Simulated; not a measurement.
# Bi2Mg2Ba, PBE: a self-consistent calculation at fixed positions

Program: an electronic-structure code (development build), plane waves with its own PAW datasets. The cell is strained, with displaced atoms. It was generated, and needn't be a real material.

## Input

Lengths are in Å, energies in eV and positions fractional. Keys for the starting density, mixing and convergence are left out.

```yaml
crystal:
  lattice:
    - [2.392012, 4.09583, 0.052595]
    - [-2.393042, 4.096425, -0.041595]
    - [0.159309, 0.010742, 8.329253]
  atoms:
    - { symbol: Bi, position: [0.27269, 0.366085, 0.24224] }
    - { symbol: Bi, position: [0.646725, 0.670771, 0.761257] }
    - { symbol: Mg, position: [0.305792, 0.384383, 0.632716] }
    - { symbol: Mg, position: [0.648741, 0.643376, 0.416406] }
    - { symbol: Ba, position: [0.051288, 0.976123, 0.041958] }
kpoints:
  mp_grid: { grid: [4, 4, 2], shift: [0.0, 0.0, 0.5] }
magnetization:
  spin_polarized: false
scf:
  occupations: { method: fermi_dirac }
  lower_state_search: "off"
hamiltonian:
  pseudopotentials: { kind: paw }
  xc: pbe
basis:
  ecutwfc: 420
```

## Result

- Free energy: -34592.2837 eV per cell, -6918.4567 eV per atom (its zero depends on the PAW datasets)
- Energy extrapolated to zero smearing: -34592.2827 eV per cell
- Valence electrons: 60
- k-points at the start of the run: 16
- Spin: not polarised

Electrons near each atom are the smooth valence density's integral over a sphere (radii in Å: Bi 1.40, Mg 1.40, Ba 1.40). The spheres may overlap, only waves up to 11 Å⁻¹ are summed, and the values aren't ionic charges.

| Atom | Electrons |
|---|---|
| Bi 1 | 13.08 |
| Bi 2 | 13.05 |
| Mg 3 | 8.85 |
| Mg 4 | 8.83 |
| Ba 5 | 7.46 |

Long-wave Fourier components of the smooth valence density, as the integral over the cell of the density times exp(-iG·r), in electrons:

| h k l | d, Å | Re | Im |
|---|---|---|---|
| 0 0 1 | 8.325 | -4.61 | 0.02 |
| 0 0 2 | 4.162 | -13.2 | -3.32 |
| 0 1 0 | 4.131 | -17.6 | 3.17 |
| 1 0 0 | 4.130 | -10.2 | -4.85 |
| 1 1 0 | 4.096 | -10.8 | -2.74 |
| 1 0 1 | 3.752 | 0.23 | -7.29 |
| 0 1 -1 | 3.749 | 20.8 | 0.39 |
| 1 1 1 | 3.679 | 14.4 | 0.56 |
| 1 1 -1 | 3.671 | 0.53 | 0.63 |
| 0 1 1 | 3.654 | 3.17 | -2.11 |
| 1 0 -1 | 3.649 | 18.6 | 3.38 |
| 1 0 2 | 2.984 | -6.88 | 0.68 |
| 0 1 -2 | 2.980 | 20.9 | 2.85 |
| 1 1 2 | 2.923 | 23.8 | -3.96 |

This state isn't known to be the ground state.
